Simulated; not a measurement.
# Pd2GaDy, PBE: a self-consistent calculation at fixed positions

Program: an electronic-structure code (development build), plane waves with its own PAW datasets. The cell is a known structure type with other elements put in, then strained and with its atoms displaced. It was generated, and needn't be a real material.

## Input

Lengths are in Å, energies in eV and positions fractional. Keys for the starting density, mixing and convergence are left out.

```yaml
crystal:
  lattice:
    - [0.044908, 3.274221, 3.294823]
    - [3.294618, -0.044977, 3.384708]
    - [3.187404, 3.256891, 0.062238]
  atoms:
    - { symbol: Pd, position: [0.206755, 0.251311, 0.286474] }
    - { symbol: Pd, position: [0.755734, 0.736852, 0.770105] }
    - { symbol: Ga, position: [0.488655, 0.505497, 0.510182] }
    - { symbol: Dy, position: [0.012711, 0.990493, 0.988026] }
kpoints:
  mp_grid: { grid: [5, 5, 5], shift: [0.0, 0.5, 0.5] }
magnetization:
  spin_polarized: false
scf:
  occupations: { method: fermi_dirac }
  lower_state_search: "off"
hamiltonian:
  pseudopotentials: { kind: paw }
  xc: pbe
basis:
  ecutwfc: 420
```

## Result

- Free energy: -28333.1197 eV per cell, -7083.2799 eV per atom (its zero depends on the PAW datasets)
- Energy extrapolated to zero smearing: -28332.7202 eV per cell
- Valence electrons: 69
- k-points at the start of the run: 63
- Spin: not polarised

Electrons near each atom are the smooth valence density's integral over a sphere (radii in Å: Pd 1.40, Ga 1.40, Dy 1.40). The spheres may overlap, only waves up to 11 Å⁻¹ are summed, and the values aren't ionic charges.

| Atom | Electrons |
|---|---|
| Pd 1 | 17.37 |
| Pd 2 | 17.36 |
| Ga 3 | 11.99 |
| Dy 4 | 18.11 |

Long-wave Fourier components of the smooth valence density, as its integral over the cell times exp(-iG·r), in electrons:

| h k l | d, Å | Re | Im |
|---|---|---|---|
| 0 1 0 | 3.870 | 3.29 | 1.20 |
| 1 1 1 | 3.800 | 2.92 | 1.12 |
| 1 0 0 | 3.731 | 8.53 | -1.39 |
| 0 0 1 | 3.704 | 3.02 | 1.98 |
| 1 1 0 | 3.306 | -1.55 | -3.78 |
| 1 0 1 | 3.288 | -1.80 | 1.50 |
| 0 1 1 | 3.216 | -1.69 | 4.31 |
| 1 2 1 | 2.361 | 36.5 | 0.97 |
| 0 1 -1 | 2.340 | 35.8 | 3.97 |
| 2 1 1 | 2.322 | 35.5 | 1.77 |
| 1 -1 0 | 2.321 | 35.4 | 0.82 |
| 1 1 2 | 2.277 | 34.8 | -2.92 |
| 1 0 -1 | 2.253 | 33.5 | 4.47 |
| 1 2 0 | 2.022 | 0.81 | 0.14 |

This state isn't known to be the ground state.
